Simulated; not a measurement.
# Y4Te4, PBE: a self-consistent calculation at fixed positions

Program: an electronic-structure code (development build), plane waves with its own PAW datasets. The cell is strained, with displaced atoms. It was generated, and needn't be a real material.

## Input

Lengths are in Å, energies in eV and positions fractional. Keys for the starting density, mixing and convergence are left out.

```yaml
crystal:
  lattice:
    - [-6.064568, 3.082359, 3.039756]
    - [3.039855, -3.042477, 6.054771]
    - [3.003042, 3.017804, 0.00607]
  atoms:
    - { symbol: "Y", position: [0.987905, 0.004428, 0.008417] }
    - { symbol: "Y", position: [0.997049, 0.486782, 0.482638] }
    - { symbol: "Y", position: [0.497275, 0.745773, 0.260898] }
    - { symbol: "Y", position: [0.483758, 0.231967, 0.746795] }
    - { symbol: Te, position: [0.251707, 0.367816, 0.138351] }
    - { symbol: Te, position: [0.253313, 0.87681, 0.616875] }
    - { symbol: Te, position: [0.740851, 0.129405, 0.382458] }
    - { symbol: Te, position: [0.742115, 0.618936, 0.868226] }
kpoints:
  mp_grid: { grid: [3, 3, 5], shift: [0.0, 0.5, 0.0] }
magnetization:
  spin_polarized: false
scf:
  occupations: { method: gaussian, width: 0.0124 }
  lower_state_search: "off"
hamiltonian:
  pseudopotentials: { kind: paw }
  xc: pbe
basis:
  ecutwfc: 420
```

## Result

- Free energy: -43324.7210 eV per cell, -5415.5901 eV per atom (its zero depends on the PAW datasets)
- Energy extrapolated to zero smearing: -43324.7205 eV per cell
- Valence electrons: 108
- k-points at the start of the run: 23
- Spin: not polarised

Electrons near each atom are the smooth valence density's integral over a sphere (radii in Å: Y 1.40, Te 1.40). The spheres may overlap, only waves up to 11 Å⁻¹ are summed, and the values aren't ionic charges.

| Atom | Electrons |
|---|---|
| Y 1 | 8.92 |
| Y 2 | 8.92 |
| Y 3 | 8.94 |
| Y 4 | 8.99 |
| Te 5 | 14.35 |
| Te 6 | 14.33 |
| Te 7 | 14.35 |
| Te 8 | 14.31 |

Long-wave Fourier components of the smooth valence density, as its integral over the cell times exp(-iG·r), in electrons:

| h k l | d, Å | Re | Im |
|---|---|---|---|
| 0 1 0 | 7.309 | 0.77 | -2.24 |
| 1 0 0 | 7.039 | -1.97 | -0.27 |
| 1 -1 0 | 5.589 | -0.28 | 0.24 |
| 1 1 0 | 4.673 | -1.36 | -1.67 |
| 0 0 1 | 4.081 | -2.48 | -1.47 |
| 1 0 -1 | 4.069 | 2.06 | 2.02 |
| 0 2 0 | 3.655 | -0.47 | -1.10 |
| 0 1 -1 | 3.643 | 0.59 | -1.12 |
| 1 -1 -1 | 3.636 | 1.27 | -0.21 |
| 2 0 0 | 3.520 | -18.2 | 1.04 |
| 1 -2 0 | 3.508 | -18.1 | -0.96 |
| 0 1 1 | 3.489 | -18.1 | 1.18 |
| 1 1 -1 | 3.479 | -18.0 | 0.81 |
| 2 -1 0 | 3.417 | -0.21 | 0.57 |

This state isn't known to be the ground state.
